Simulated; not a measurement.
# Ba6C4In4, r2SCAN: a self-consistent calculation at fixed positions

Program: an electronic-structure code (development build), plane waves with its own PAW datasets. The cell is a known structure type with other elements put in, at an estimated volume. It was generated, and needn't be a real material.

## Input

Lengths are in Å, energies in eV and positions fractional. Keys for the starting density, mixing and convergence are left out.

```yaml
crystal:
  lattice:
    - [9.961066, 0.0, 0.0]
    - [0.0, 4.190242, 0.0]
    - [-4.193141, 0.0, 9.619217]
  atoms:
    - { symbol: Ba, position: [0.0287, 0.25, 0.1739] }
    - { symbol: Ba, position: [0.9713, 0.75, 0.8261] }
    - { symbol: C, position: [0.0715, 0.25, 0.6764] }
    - { symbol: C, position: [0.9285, 0.75, 0.3236] }
    - { symbol: C, position: [0.183, 0.25, 0.0003] }
    - { symbol: C, position: [0.817, 0.75, 0.9997] }
    - { symbol: In, position: [0.2468, 0.25, 0.8472] }
    - { symbol: In, position: [0.7532, 0.75, 0.1528] }
    - { symbol: In, position: [0.4218, 0.25, 0.4455] }
    - { symbol: In, position: [0.5782, 0.75, 0.5545] }
    - { symbol: Ba, position: [0.6143, 0.25, 0.8558] }
    - { symbol: Ba, position: [0.3857, 0.75, 0.1442] }
    - { symbol: Ba, position: [0.8123, 0.25, 0.4416] }
    - { symbol: Ba, position: [0.1877, 0.75, 0.5584] }
kpoints:
  mp_grid: { grid: [2, 4, 2], shift: [0.5, 0.0, 0.5] }
magnetization:
  spin_polarized: false
scf:
  occupations: { method: methfessel_paxton, width: 0.0146 }
  lower_state_search: "off"
hamiltonian:
  pseudopotentials: { kind: paw }
  xc: r2scan
basis:
  ecutwfc: 500
```

## Result

- Free energy: -59234.5051 eV per cell, -4231.0361 eV per atom (its zero depends on the PAW datasets)
- Energy extrapolated to zero smearing: -59234.5046 eV per cell
- Valence electrons: 128
- k-points at the start of the run: 6
- Spin: not polarised

Electrons near each atom are the smooth valence density's integral over a sphere (radii in Å: Ba 1.40, C 1.06, In 1.40). The spheres may overlap, only waves up to 11 Å⁻¹ are summed, and the values aren't ionic charges.

| Atom | Electrons |
|---|---|
| Ba 1 | 7.42 |
| Ba 2 | 7.42 |
| C 3 | 3.63 |
| C 4 | 3.63 |
| C 5 | 3.61 |
| C 6 | 3.61 |
| In 7 | 12.12 |
| In 8 | 12.12 |
| In 9 | 11.63 |
| In 10 | 11.63 |
| Ba 11 | 7.39 |
| Ba 12 | 7.39 |
| Ba 13 | 7.42 |
| Ba 14 | 7.42 |

Long-wave Fourier components of the smooth valence density, as its integral over the cell times exp(-iG·r), in electrons:

| h k l | d, Å | Re | Im |
|---|---|---|---|
| 0 0 1 | 9.619 | -2.21 | 0.00 |
| 1 0 -1 | 8.543 | 1.08 | 0.00 |
| 1 0 1 | 5.599 | 25.6 | 0.00 |
| 1 0 -2 | 5.197 | -21.9 | 0.00 |
| 2 0 -1 | 4.964 | -35.3 | 0.00 |
| 0 0 2 | 4.810 | 11.0 | 0.00 |
| 2 0 0 | 4.566 | -4.80 | 0.00 |
| 2 0 -2 | 4.271 | 7.37 | 0.00 |
| 0 1 1 | 3.842 | 9.48 | 0.00 |
| 0 1 -1 | 3.842 | -9.48 | 0.00 |
| 1 1 0 | 3.808 | -21.3 | 0.00 |
| 1 -1 0 | 3.808 | 21.3 | 0.00 |
| 1 1 -1 | 3.762 | -6.81 | 0.00 |
| 1 -1 -1 | 3.762 | 6.81 | 0.00 |

This state isn't known to be the ground state.
